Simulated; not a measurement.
# Cu2W2O8, a composed functional: a self-consistent calculation at fixed positions

Program: an electronic-structure code (development build), plane waves with its own PAW datasets. The cell is strained, with displaced atoms. It was generated, and needn't be a real material.

## Input

Lengths are in Å, energies in eV and positions fractional. Keys for the starting density, mixing and convergence are left out.

```yaml
crystal:
  lattice:
    - [4.622474, -0.02538, 0.022443]
    - [-0.75077, 5.826809, -0.013454]
    - [-0.187185, 0.107733, 4.800865]
  atoms:
    - { symbol: Cu, position: [0.507758, 0.661211, 0.255795] }
    - { symbol: Cu, position: [0.498946, 0.334735, 0.726563] }
    - { symbol: W, position: [0.985603, 0.176889, 0.254346] }
    - { symbol: W, position: [0.02767, 0.822392, 0.752482] }
    - { symbol: O, position: [0.272091, 0.369167, 0.401418] }
    - { symbol: O, position: [0.730592, 0.631071, 0.595234] }
    - { symbol: O, position: [0.222323, 0.912198, 0.451751] }
    - { symbol: O, position: [0.781724, 0.087658, 0.551112] }
    - { symbol: O, position: [0.744221, 0.347046, 0.086529] }
    - { symbol: O, position: [0.243292, 0.64411, 0.932581] }
    - { symbol: O, position: [0.78753, 0.859007, 0.082264] }
    - { symbol: O, position: [0.227118, 0.120459, 0.937673] }
kpoints:
  mp_grid: { grid: [4, 3, 4], shift: [0.0, 0.0, 0.5] }
magnetization:
  spin_polarized: false
scf:
  occupations: { method: fermi_dirac, width: 0.1149 }
  lower_state_search: "off"
hamiltonian:
  pseudopotentials: { kind: paw }
  xc: { exchange: { slater: 0.29, rpw86: 0.71 }, correlation: pbesol }
basis:
  ecutwfc: 420
```

## Result

- Free energy: -38482.3725 eV per cell, -3206.8644 eV per atom (its zero depends on the PAW datasets)
- Energy extrapolated to zero smearing: -38482.2620 eV per cell
- Valence electrons: 114
- k-points at the start of the run: 24
- Spin: not polarised

Electrons near each atom are the smooth valence density's integral over a sphere (radii in Å: Cu 1.40, W 1.40, O 0.95). The spheres may overlap, only waves up to 11 Å⁻¹ are summed, and the values aren't ionic charges.

| Atom | Electrons |
|---|---|
| Cu 1 | 19.16 |
| Cu 2 | 18.94 |
| W 3 | 14.02 |
| W 4 | 13.97 |
| O 5 | 5.85 |
| O 6 | 5.79 |
| O 7 | 5.83 |
| O 8 | 5.82 |
| O 9 | 5.77 |
| O 10 | 5.81 |
| O 11 | 5.77 |
| O 12 | 5.76 |

Long-wave Fourier components of the smooth valence density, as its integral over the cell times exp(-iG·r), in electrons:

| h k l | d, Å | Re | Im |
|---|---|---|---|
| 0 1 0 | 5.821 | -5.15 | 0.11 |
| 0 0 1 | 4.802 | -3.06 | -1.34 |
| 1 0 0 | 4.579 | -10.7 | -0.20 |
| 1 -1 0 | 3.856 | 27.7 | -1.90 |
| 0 1 1 | 3.742 | 7.64 | 2.58 |
| 0 1 -1 | 3.667 | -8.28 | 1.49 |
| 1 1 0 | 3.388 | 26.1 | -0.08 |
| 1 0 -1 | 3.367 | 0.40 | -0.68 |
| 1 0 1 | 3.264 | 6.73 | -0.64 |
| 1 -1 -1 | 3.067 | -42.0 | 2.21 |
| 1 -1 1 | 2.950 | 33.1 | -1.46 |
| 0 2 0 | 2.911 | -21.5 | -0.57 |
| 1 1 -1 | 2.783 | 31.6 | -1.22 |
| 1 1 1 | 2.754 | -33.1 | -0.26 |

This state isn't known to be the ground state.
